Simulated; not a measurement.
# Ba2CoO6W, r2SCAN: a self-consistent calculation at fixed positions

Program: an electronic-structure code (development build), plane waves with its own PAW datasets. The cell is strained, with displaced atoms. It was generated, and needn't be a real material.

## Input

Lengths are in Å, energies in eV and positions fractional. Keys for the starting density, mixing and convergence are left out.

```yaml
crystal:
  lattice:
    - [0.043564, 3.971694, 3.83677]
    - [3.959825, 0.008876, 3.871459]
    - [3.994697, 4.041255, -0.025996]
  atoms:
    - { symbol: Ba, position: [0.240264, 0.251532, 0.251927] }
    - { symbol: Ba, position: [0.74764, 0.748958, 0.747352] }
    - { symbol: Co, position: [0.011521, 0.982451, 0.009253] }
    - { symbol: O, position: [0.74043, 0.275558, 0.255264] }
    - { symbol: O, position: [0.253663, 0.737686, 0.264827] }
    - { symbol: O, position: [0.264671, 0.738375, 0.73799] }
    - { symbol: O, position: [0.73991, 0.257268, 0.73669] }
    - { symbol: O, position: [0.254405, 0.265454, 0.745596] }
    - { symbol: O, position: [0.744351, 0.738058, 0.245975] }
    - { symbol: W, position: [0.503661, 0.486798, 0.496308] }
kpoints:
  mp_grid: { grid: [4, 4, 4], shift: [0.5, 0.0, 0.5] }
magnetization:
  spin_polarized: false
scf:
  occupations: { method: fermi_dirac, width: 0.0675 }
  lower_state_search: "off"
hamiltonian:
  pseudopotentials: { kind: paw }
  xc: r2scan
basis:
  ecutwfc: 500
```

## Result

- Free energy: -30877.7675 eV per cell, -3087.7768 eV per atom (its zero depends on the PAW datasets)
- Energy extrapolated to zero smearing: -30877.7357 eV per cell
- Valence electrons: 87
- k-points at the start of the run: 32
- Spin: not polarised

Electrons near each atom are the smooth valence density's integral over a sphere (radii in Å: Ba 1.40, Co 1.39, O 0.95, W 1.40). The spheres may overlap, only waves up to 11 Å⁻¹ are summed, and the values aren't ionic charges.

| Atom | Electrons |
|---|---|
| Ba 1 | 7.45 |
| Ba 2 | 7.45 |
| Co 3 | 16.83 |
| O 4 | 5.88 |
| O 5 | 5.82 |
| O 6 | 5.79 |
| O 7 | 5.80 |
| O 8 | 5.86 |
| O 9 | 5.82 |
| W 10 | 14.03 |

Long-wave Fourier components of the smooth valence density, as its integral over the cell times exp(-iG·r), in electrons:

| h k l | d, Å | Re | Im |
|---|---|---|---|
| 0 0 1 | 4.599 | 2.80 | -1.06 |
| 1 1 1 | 4.559 | 1.56 | -1.05 |
| 0 1 0 | 4.547 | 1.58 | 0.91 |
| 1 0 0 | 4.494 | 3.22 | -0.83 |
| 1 0 1 | 4.001 | 23.0 | -2.05 |
| 0 1 1 | 3.955 | 23.1 | 2.20 |
| 1 1 0 | 3.867 | 23.0 | 0.53 |
| 1 1 2 | 2.841 | 16.3 | 0.33 |
| 0 1 -1 | 2.802 | 15.9 | 2.00 |
| 1 -1 0 | 2.785 | 15.8 | -2.81 |
| 1 2 1 | 2.768 | 16.0 | 3.42 |
| 1 0 -1 | 2.761 | 15.8 | 0.46 |
| 2 1 1 | 2.759 | 15.8 | -1.39 |
| 1 0 2 | 2.426 | 7.13 | -2.19 |

This state isn't known to be the ground state.
